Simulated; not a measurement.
# Pt2Te2Zn2Sb2, PBE0: a self-consistent calculation at fixed positions

Program: an electronic-structure code (development build), plane waves with its own PAW datasets. The cell is a known structure type with other elements put in, then strained and with its atoms displaced. It was generated, and needn't be a real material.

## Input

Lengths are in Å, energies in eV and positions fractional. Keys for the starting density, mixing and convergence are left out.

```yaml
crystal:
  lattice:
    - [4.334185, 0.026387, 0.000733]
    - [0.026387, 4.319636, -0.037889]
    - [0.001616, -0.08348, 9.402311]
  atoms:
    - { symbol: Pt, position: [0.77403, 0.769923, 0.343147] }
    - { symbol: Pt, position: [0.311986, 0.241786, 0.647043] }
    - { symbol: Te, position: [0.263196, 0.748246, 0.514956] }
    - { symbol: Te, position: [0.728143, 0.204591, 0.490887] }
    - { symbol: Zn, position: [0.27927, 0.686761, 0.006864] }
    - { symbol: Zn, position: [0.738719, 0.237747, 0.022423] }
    - { symbol: Sb, position: [0.246343, 0.218765, 0.158535] }
    - { symbol: Sb, position: [0.737591, 0.763837, 0.820295] }
kpoints:
  mp_grid: { grid: [3, 3, 1], shift: [0, 0, 0] }
magnetization:
  spin_polarized: false
scf:
  occupations: { method: methfessel_paxton, width: 0.0945 }
hamiltonian:
  pseudopotentials: { kind: paw }
  xc: pbe0
basis:
  ecutwfc: 420
```

## Result

The hybrid ran on the mesh above. Its free energy and density were then corrected to a 4×4×2 mesh, by adding the change that a PBE run showed between the two meshes.

- Free energy: -58621.6137 eV per cell, -7327.7017 eV per atom (its zero depends on the PAW datasets)
- Valence electrons: 122
- k-points at the start of the run: 5
- Spin: not polarised

Electrons near each atom are the smooth valence density's integral over a sphere (radii in Å: Pt 1.40, Te 1.40, Zn 1.40, Sb 1.40). The spheres may overlap, only waves up to 11 Å⁻¹ are summed, and the values aren't ionic charges.

| Atom | Electrons |
|---|---|
| Pt 1 | 17.20 |
| Pt 2 | 17.36 |
| Te 3 | 14.37 |
| Te 4 | 14.58 |
| Zn 5 | 11.31 |
| Zn 6 | 11.34 |
| Sb 7 | 13.29 |
| Sb 8 | 13.02 |

Long-wave Fourier components of the smooth valence density, as its integral over the cell times exp(-iG·r), in electrons:

| h k l | d, Å | Re | Im |
|---|---|---|---|
| 0 0 1 | 9.401 | -13.0 | -1.28 |
| 0 0 2 | 4.701 | 22.6 | -6.82 |
| 1 0 0 | 4.334 | -8.98 | 0.86 |
| 0 1 0 | 4.319 | 5.84 | -0.23 |
| 0 1 -1 | 3.951 | -6.19 | 0.39 |
| 1 0 1 | 3.937 | 6.37 | -7.58 |
| 1 0 -1 | 3.935 | -2.84 | 5.42 |
| 0 1 1 | 3.898 | -5.43 | -3.45 |
| 0 1 -2 | 3.209 | 34.1 | -3.70 |
| 1 0 2 | 3.187 | -41.1 | 1.63 |
| 1 0 -2 | 3.186 | 34.2 | -9.06 |
| 0 1 2 | 3.153 | -37.7 | -3.32 |
| 0 0 3 | 3.134 | 1.47 | -5.26 |
| 1 1 0 | 3.078 | -3.95 | 11.2 |

This state isn't known to be the ground state.
